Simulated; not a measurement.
# Ru4Si4Ho2, PBE: a self-consistent calculation at fixed positions

Program: an electronic-structure code (development build), plane waves with its own PAW datasets. The cell is disordered. It was generated, and needn't be a real material.

## Input

Lengths are in Å, energies in eV and positions fractional. Keys for the starting density, mixing and convergence are left out.

```yaml
crystal:
  lattice:
    - [5.451383, 0.947839, -0.585144]
    - [0.595428, 5.040837, 0.355701]
    - [-0.116958, 0.550913, 6.340832]
  atoms:
    - { symbol: Ru, position: [0.819083, 0.245654, 0.836272] }
    - { symbol: Ru, position: [0.793008, 0.737178, 0.933504] }
    - { symbol: Ru, position: [0.620067, 0.620016, 0.488912] }
    - { symbol: Ru, position: [0.785403, 0.28923, 0.230988] }
    - { symbol: Si, position: [0.581134, 0.065213, 0.587164] }
    - { symbol: Si, position: [0.041263, 0.569899, 0.347523] }
    - { symbol: Si, position: [0.165456, 0.40392, 0.729216] }
    - { symbol: Si, position: [0.420517, 0.586442, 0.943208] }
    - { symbol: Ho, position: [0.322775, 0.142295, 0.155207] }
    - { symbol: Ho, position: [0.146869, 0.932824, 0.586972] }
kpoints:
  mp_grid: { grid: [4, 4, 3], shift: [0.0, 0.5, 0.5] }
magnetization:
  spin_polarized: false
scf:
  occupations: { method: fermi_dirac }
  lower_state_search: "off"
hamiltonian:
  pseudopotentials: { kind: paw }
  xc: pbe
basis:
  ecutwfc: 420
```

## Result

- Free energy: -48691.5172 eV per cell, -4869.1517 eV per atom (its zero depends on the PAW datasets)
- Energy extrapolated to zero smearing: -48690.8438 eV per cell
- Valence electrons: 122
- k-points at the start of the run: 24
- Spin: not polarised

Electrons near each atom are the smooth valence density's integral over a sphere (radii in Å: Ru 1.40, Si 1.40, Ho 1.40). The spheres may overlap, only waves up to 11 Å⁻¹ are summed, and the values aren't ionic charges.

| Atom | Electrons |
|---|---|
| Ru 1 | 15.44 |
| Ru 2 | 15.17 |
| Ru 3 | 15.17 |
| Ru 4 | 15.30 |
| Si 5 | 3.69 |
| Si 6 | 3.50 |
| Si 7 | 3.75 |
| Si 8 | 3.67 |
| Ho 9 | 19.16 |
| Ho 10 | 19.40 |

Long-wave Fourier components of the smooth valence density, as its integral over the cell times exp(-iG·r), in electrons:

| h k l | d, Å | Re | Im |
|---|---|---|---|
| 0 0 1 | 6.211 | 0.43 | 0.27 |
| 1 0 0 | 5.280 | 4.60 | 14.3 |
| 0 1 0 | 4.800 | 9.16 | -10.2 |
| 1 0 -1 | 4.380 | 6.95 | -1.33 |
| 1 1 0 | 4.235 | 6.59 | -28.0 |
| 0 1 1 | 4.208 | -19.1 | -13.5 |
| 1 0 1 | 3.741 | -4.99 | 22.8 |
| 1 1 1 | 3.570 | -22.8 | 25.8 |
| 0 1 -1 | 3.489 | 15.5 | -17.9 |
| 1 1 -1 | 3.432 | -18.1 | -0.53 |
| 1 -1 0 | 3.119 | 7.82 | -23.3 |
| 0 0 2 | 3.106 | 3.34 | -9.52 |
| 1 -1 -1 | 3.069 | 3.51 | 1.76 |
| 1 0 -2 | 2.884 | 27.6 | -3.30 |

This state isn't known to be the ground state.
